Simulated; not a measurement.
# Sr2MoMgO5, PBE: a self-consistent calculation at fixed positions

Program: an electronic-structure code (development build), plane waves with its own PAW datasets. The cell is a crystal's, with a point defect. It was generated, and needn't be a real material.

## Input

Lengths are in Å, energies in eV and positions fractional. Keys for the starting density, mixing and convergence are left out.

```yaml
crystal:
  lattice:
    - [-0.121296, 5.612465, -0.063643]
    - [5.36068, -0.121665, -0.101876]
    - [2.690326, 2.790066, -4.167316]
  atoms:
    - { symbol: Sr, position: [0.245613, 0.763866, 0.494232], spin: 0.0 }
    - { symbol: Sr, position: [0.746914, 0.251237, 0.504298], spin: 0.0 }
    - { symbol: Mo, position: [0.995563, 0.013599, 0.003595], spin: 2.0 }
    - { symbol: Mg, position: [0.492741, 0.487182, 0.014897], spin: 0.0 }
    - { symbol: O, position: [0.243701, 0.231174, 0.501248], spin: 0.0 }
    - { symbol: O, position: [0.73063, 0.789899, 0.489318], spin: 0.0 }
    - { symbol: O, position: [0.208731, 0.267856, 0.000995], spin: 0.0 }
    - { symbol: O, position: [0.773153, 0.747009, 0.98763], spin: 0.0 }
    - { symbol: O, position: [0.717713, 0.216127, 0.033135], spin: 0.0 }
kpoints:
  mp_grid: { grid: [4, 4, 5], shift: [0.0, 0.0, 0.5] }
magnetization:
  spin_polarized: true
  magnetic_field: 63.95
scf:
  occupations: { method: fermi_dirac }
hamiltonian:
  pseudopotentials: { kind: paw }
  xc: pbe
basis:
  ecutwfc: 420
```

## Result

- Free energy: -16813.3460 eV per cell, -1868.1496 eV per atom (its zero depends on the PAW datasets)
- Energy extrapolated to zero smearing: -16813.3039 eV per cell
- Valence electrons: 74
- k-points at the start of the run: 42
- Spin: collinear
- Total spin moment of the cell: about 1.4 μB

Electrons near each atom are the smooth valence density's integral over a sphere (radii in Å: Sr 1.40, Mo 1.40, Mg 1.40, O 0.95). The spheres may overlap, only waves up to 11 Å⁻¹ are summed, and the values aren't ionic charges. The spin moments are the program's own, from other spheres that don't overlap.

| Atom | Electrons | Spin moment, μB |
|---|---|---|
| Sr 1 | 8.08 | 0.02 |
| Sr 2 | 8.06 | 0.02 |
| Mo 3 | 13.67 | 0.37 |
| Mg 4 | 9.95 | 0.01 |
| O 5 | 5.70 | 0.05 |
| O 6 | 5.70 | 0.07 |
| O 7 | 5.83 | -0.01 |
| O 8 | 5.74 | 0.00 |
| O 9 | 5.75 | 0.08 |

Long-wave Fourier components of the smooth valence density, as its integral over the cell times exp(-iG·r), in electrons:

| h k l | d, Å | Re | Im |
|---|---|---|---|
| 1 0 1 | 4.673 | 4.24 | 6.21 |
| 1 0 0 | 4.572 | 2.74 | 5.35 |
| 0 1 1 | 4.555 | -0.85 | -6.26 |
| 0 1 0 | 4.403 | 4.85 | -6.79 |
| 0 0 1 | 4.082 | 10.1 | -2.08 |
| 1 -1 0 | 3.962 | 19.9 | 2.41 |
| 1 1 1 | 3.788 | 10.3 | 0.78 |
| 1 -1 -1 | 2.858 | 18.2 | 0.59 |
| 1 1 2 | 2.837 | 9.72 | -2.68 |
| 1 -1 1 | 2.828 | 18.3 | 1.00 |
| 2 0 1 | 2.804 | 18.6 | 0.17 |
| 1 1 0 | 2.720 | 8.88 | 1.79 |
| 0 2 1 | 2.677 | 16.8 | -2.77 |
| 1 0 2 | 2.471 | 0.91 | 4.60 |

This state isn't known to be the ground state.
